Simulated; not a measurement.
# Ag4Ba4, r2SCAN: a self-consistent calculation at fixed positions

Program: an electronic-structure code (development build), plane waves with its own PAW datasets. The cell is strained, with displaced atoms. It was generated, and needn't be a real material.

## Input

Lengths are in Å, energies in eV and positions fractional. Keys for the starting density, mixing and convergence are left out.

```yaml
crystal:
  lattice:
    - [8.416232, 0.07845, 0.074934]
    - [0.045147, 5.048014, 0.033086]
    - [0.05757, 0.044169, 6.837067]
  atoms:
    - { symbol: Ag, position: [0.039134, 0.23869, 0.659921] }
    - { symbol: Ag, position: [0.486704, 0.735717, 0.142043] }
    - { symbol: Ag, position: [0.530008, 0.25868, 0.868062] }
    - { symbol: Ag, position: [0.968585, 0.769723, 0.363433] }
    - { symbol: Ba, position: [0.18313, 0.243928, 0.126045] }
    - { symbol: Ba, position: [0.334115, 0.745419, 0.619557] }
    - { symbol: Ba, position: [0.682135, 0.242974, 0.364863] }
    - { symbol: Ba, position: [0.81291, 0.750207, 0.872721] }
kpoints:
  mp_grid: { grid: [2, 4, 3], shift: [0.0, 0.0, 0.0] }
magnetization:
  spin_polarized: false
scf:
  occupations: { method: fermi_dirac, width: 0.014 }
  lower_state_search: "off"
hamiltonian:
  pseudopotentials: { kind: paw }
  xc: r2scan
basis:
  ecutwfc: 500
```

## Result

- Free energy: -54275.4753 eV per cell, -6784.4344 eV per atom (its zero depends on the PAW datasets)
- Energy extrapolated to zero smearing: -54275.4735 eV per cell
- Valence electrons: 116
- k-points at the start of the run: 14
- Spin: not polarised

Electrons near each atom are the smooth valence density's integral over a sphere (radii in Å: Ag 1.40, Ba 1.40). The spheres may overlap, only waves up to 11 Å⁻¹ are summed, and the values aren't ionic charges.

| Atom | Electrons |
|---|---|
| Ag 1 | 18.02 |
| Ag 2 | 18.05 |
| Ag 3 | 18.04 |
| Ag 4 | 18.02 |
| Ba 5 | 7.33 |
| Ba 6 | 7.33 |
| Ba 7 | 7.34 |
| Ba 8 | 7.34 |

Long-wave Fourier components of the smooth valence density, as the integral over the cell of the density times exp(-iG·r), in electrons:

| h k l | d, Å | Re | Im |
|---|---|---|---|
| 1 0 0 | 8.414 | -1.56 | 1.51 |
| 0 0 1 | 6.836 | 2.03 | 0.32 |
| 1 0 1 | 5.351 | -30.4 | 3.30 |
| 1 0 -1 | 5.262 | -34.8 | -0.34 |
| 0 1 0 | 5.047 | 1.18 | -0.12 |
| 1 1 0 | 4.363 | 2.28 | -0.48 |
| 1 -1 0 | 4.294 | 8.18 | 0.95 |
| 2 0 0 | 4.207 | 43.4 | -4.00 |
| 0 1 1 | 4.085 | 29.0 | -3.35 |
| 0 1 -1 | 4.036 | -35.1 | -2.38 |
| 1 1 1 | 3.712 | -3.96 | -2.33 |
| 1 1 -1 | 3.645 | -7.41 | -0.08 |
| 1 -1 -1 | 3.640 | 5.61 | 0.93 |
| 1 -1 1 | 3.633 | 4.38 | -0.29 |

This state isn't known to be the ground state.
